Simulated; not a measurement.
# Pb8O8H4I3, r2SCAN: a self-consistent calculation at fixed positions

Program: an electronic-structure code (development build), plane waves with its own PAW datasets. The cell is a crystal's, with a point defect. It was generated, and needn't be a real material.

## Input

Lengths are in Å, energies in eV and positions fractional. Keys for the starting density, mixing and convergence are left out.

```yaml
crystal:
  lattice:
    - [-0.096739, 8.288825, 0.080487]
    - [7.011134, -2.153132, -0.015836]
    - [3.437479, -0.127967, -9.098357]
  atoms:
    - { symbol: Pb, position: [0.330509, 0.298268, 0.46782] }
    - { symbol: Pb, position: [0.832112, 0.299895, 0.447991] }
    - { symbol: Pb, position: [0.16638, 0.687683, 0.539956] }
    - { symbol: Pb, position: [0.677459, 0.682514, 0.534729] }
    - { symbol: Pb, position: [0.333981, 0.325562, 0.860087] }
    - { symbol: Pb, position: [0.839013, 0.324616, 0.866548] }
    - { symbol: Pb, position: [0.168401, 0.663924, 0.150667] }
    - { symbol: Pb, position: [0.666943, 0.65701, 0.142886] }
    - { symbol: O, position: [0.377324, 0.497977, 0.610546] }
    - { symbol: O, position: [0.870854, 0.49641, 0.618138] }
    - { symbol: O, position: [0.130893, 0.514884, 0.397309] }
    - { symbol: O, position: [0.638106, 0.510986, 0.384273] }
    - { symbol: O, position: [0.362158, 0.468864, 0.166327] }
    - { symbol: O, position: [0.863258, 0.488555, 0.16864] }
    - { symbol: O, position: [0.133076, 0.536478, 0.821163] }
    - { symbol: O, position: [0.626648, 0.531712, 0.813067] }
    - { symbol: H, position: [0.341247, 0.388682, 0.12627] }
    - { symbol: H, position: [0.857235, 0.36763, 0.108211] }
    - { symbol: H, position: [0.176687, 0.631486, 0.886451] }
    - { symbol: H, position: [0.665891, 0.632293, 0.872991] }
    - { symbol: I, position: [0.250718, 0.00527, 0.765346] }
    - { symbol: I, position: [0.234454, 0.023538, 0.239878] }
    - { symbol: I, position: [0.750338, 0.020145, 0.229757] }
kpoints:
  mp_grid: { grid: [3, 3, 2], shift: [0.0, 0.0, 0.0] }
magnetization:
  spin_polarized: false
scf:
  occupations: { method: fermi_dirac }
  lower_state_search: "off"
hamiltonian:
  pseudopotentials: { kind: paw }
  xc: r2scan
basis:
  ecutwfc: 500
```

## Result

- Free energy: -122559.3844 eV per cell, -5328.6689 eV per atom (its zero depends on the PAW datasets)
- Energy extrapolated to zero smearing: -122559.3275 eV per cell
- Valence electrons: 215
- k-points at the start of the run: 10
- Spin: not polarised

Electrons near each atom are the smooth valence density's integral over a sphere (radii in Å: Pb 1.40, O 0.95, H 0.66, I 1.40). The spheres may overlap, only waves up to 11 Å⁻¹ are summed, and the values aren't ionic charges.

| Atom | Electrons |
|---|---|
| Pb 1 | 11.91 |
| Pb 2 | 11.81 |
| Pb 3 | 11.98 |
| Pb 4 | 11.96 |
| Pb 5 | 11.98 |
| Pb 6 | 11.88 |
| Pb 7 | 11.93 |
| Pb 8 | 11.97 |
| O 9 | 5.63 |
| O 10 | 5.62 |
| O 11 | 5.67 |
| O 12 | 5.66 |
| O 13 | 6.03 |
| O 14 | 5.67 |
| O 15 | 5.72 |
| O 16 | 5.73 |
| H 17 | 1.69 |
| H 18 | 0.65 |
| H 19 | 0.83 |
| H 20 | 0.84 |
| I 21 | 15.24 |
| I 22 | 15.20 |
| I 23 | 15.20 |

Long-wave Fourier components of the smooth valence density, as its integral over the cell times exp(-iG·r), in electrons:

| h k l | d, Å | Re | Im |
|---|---|---|---|
| 0 0 1 | 9.099 | -17.5 | -16.8 |
| 1 0 0 | 7.865 | 2.49 | -15.4 |
| 0 1 0 | 6.537 | -43.0 | -4.70 |
| 0 1 1 | 6.506 | 24.0 | -15.8 |
| 1 0 1 | 6.226 | 16.0 | -2.35 |
| 1 -1 0 | 6.051 | 2.63 | -16.1 |
| 1 -1 -1 | 5.775 | -14.4 | 1.01 |
| 1 0 -1 | 5.708 | -16.2 | 1.77 |
| 0 1 -1 | 4.596 | -0.44 | 10.6 |
| 0 1 2 | 4.564 | 7.92 | 2.43 |
| 0 0 2 | 4.550 | -20.5 | -2.45 |
| 1 -1 1 | 4.527 | 12.7 | 0.72 |
| 1 1 1 | 4.490 | 12.8 | -3.44 |
| 1 1 0 | 4.393 | 0.28 | -13.1 |

This state isn't known to be the ground state.
